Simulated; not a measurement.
# Fe2Nb2O8, PBE +U: a self-consistent calculation at fixed positions

Program: an electronic-structure code (development build), plane waves with its own PAW datasets. The cell is strained, with displaced atoms. It was generated, and needn't be a real material.

## Input

Lengths are in Å, energies in eV and positions fractional. Keys for the starting density, mixing and convergence are left out.

```yaml
crystal:
  lattice:
    - [4.995068, -0.008225, 0.032805]
    - [-0.009238, 5.52473, -0.058163]
    - [0.025609, -0.048093, 4.658716]
  atoms:
    - { symbol: Fe, position: [0.250547, 0.672096, 0.48543] }
    - { symbol: Fe, position: [0.75775, 0.337567, 0.482983] }
    - { symbol: Nb, position: [0.258388, 0.182009, 0.008593] }
    - { symbol: Nb, position: [0.751952, 0.819036, 0.996911] }
    - { symbol: O, position: [0.91663, 0.103148, 0.764282] }
    - { symbol: O, position: [0.574626, 0.123057, 0.249359] }
    - { symbol: O, position: [0.07932, 0.8833, 0.238591] }
    - { symbol: O, position: [0.42887, 0.885944, 0.758699] }
    - { symbol: O, position: [0.410183, 0.376533, 0.757958] }
    - { symbol: O, position: [0.086129, 0.3733, 0.258161] }
    - { symbol: O, position: [0.57438, 0.610743, 0.264703] }
    - { symbol: O, position: [0.91682, 0.628166, 0.739678] }
kpoints:
  mp_grid: { grid: [4, 3, 4], shift: [0.5, 0.5, 0.5] }
magnetization:
  spin_polarized: true
scf:
  occupations: { method: fermi_dirac }
hamiltonian:
  pseudopotentials: { kind: paw }
  xc: pbe
  hubbard:
    projectors: all-electron-ortho-atomic
    sites: [{ species: Fe, l: d, u_eff: 6.01 }]
basis:
  ecutwfc: 420
```

## Result

- Free energy: -22604.2890 eV per cell, -1883.6907 eV per atom (its zero depends on the PAW datasets)
- Energy extrapolated to zero smearing: -22604.2890 eV per cell
- Valence electrons: 106
- k-points at the start of the run: 24
- Spin: collinear
- Total spin moment of the cell: about 0.0 μB

Electrons near each atom are the smooth valence density's integral over a sphere (radii in Å: Fe 1.40, Nb 1.40, O 0.95). The spheres may overlap, only waves up to 11 Å⁻¹ are summed, and the values aren't ionic charges. The spin moments are the program's own, from other spheres that don't overlap.

| Atom | Electrons | Spin moment, μB |
|---|---|---|
| Fe 1 | 15.82 | 3.86 |
| Fe 2 | 15.76 | -3.83 |
| Nb 3 | 12.55 | -0.01 |
| Nb 4 | 12.22 | 0.01 |
| O 5 | 5.73 | -0.08 |
| O 6 | 5.81 | -0.11 |
| O 7 | 5.79 | 0.10 |
| O 8 | 5.77 | 0.08 |
| O 9 | 5.82 | -0.01 |
| O 10 | 5.89 | -0.03 |
| O 11 | 5.80 | 0.02 |
| O 12 | 5.85 | 0.01 |

Long-wave Fourier components of the smooth valence density, as its integral over the cell times exp(-iG·r), in electrons:

| h k l | d, Å | Re | Im |
|---|---|---|---|
| 0 1 0 | 5.524 | -4.47 | 0.22 |
| 1 0 0 | 4.995 | -0.15 | -0.33 |
| 0 0 1 | 4.658 | -7.42 | -2.93 |
| 1 -1 0 | 3.711 | -5.64 | -0.69 |
| 1 1 0 | 3.699 | 5.99 | 0.45 |
| 0 1 -1 | 3.598 | 21.3 | -2.66 |
| 0 1 1 | 3.525 | 18.1 | 1.04 |
| 1 0 1 | 3.427 | -1.66 | -0.27 |
| 1 0 -1 | 3.386 | 0.27 | -0.52 |
| 1 -1 1 | 2.935 | 30.1 | 1.69 |
| 1 1 -1 | 2.904 | -28.0 | 4.46 |
| 1 1 1 | 2.890 | -30.3 | -0.73 |
| 1 -1 -1 | 2.870 | 30.7 | -2.11 |
| 0 2 0 | 2.762 | -15.9 | 0.85 |

This state isn't known to be the ground state.
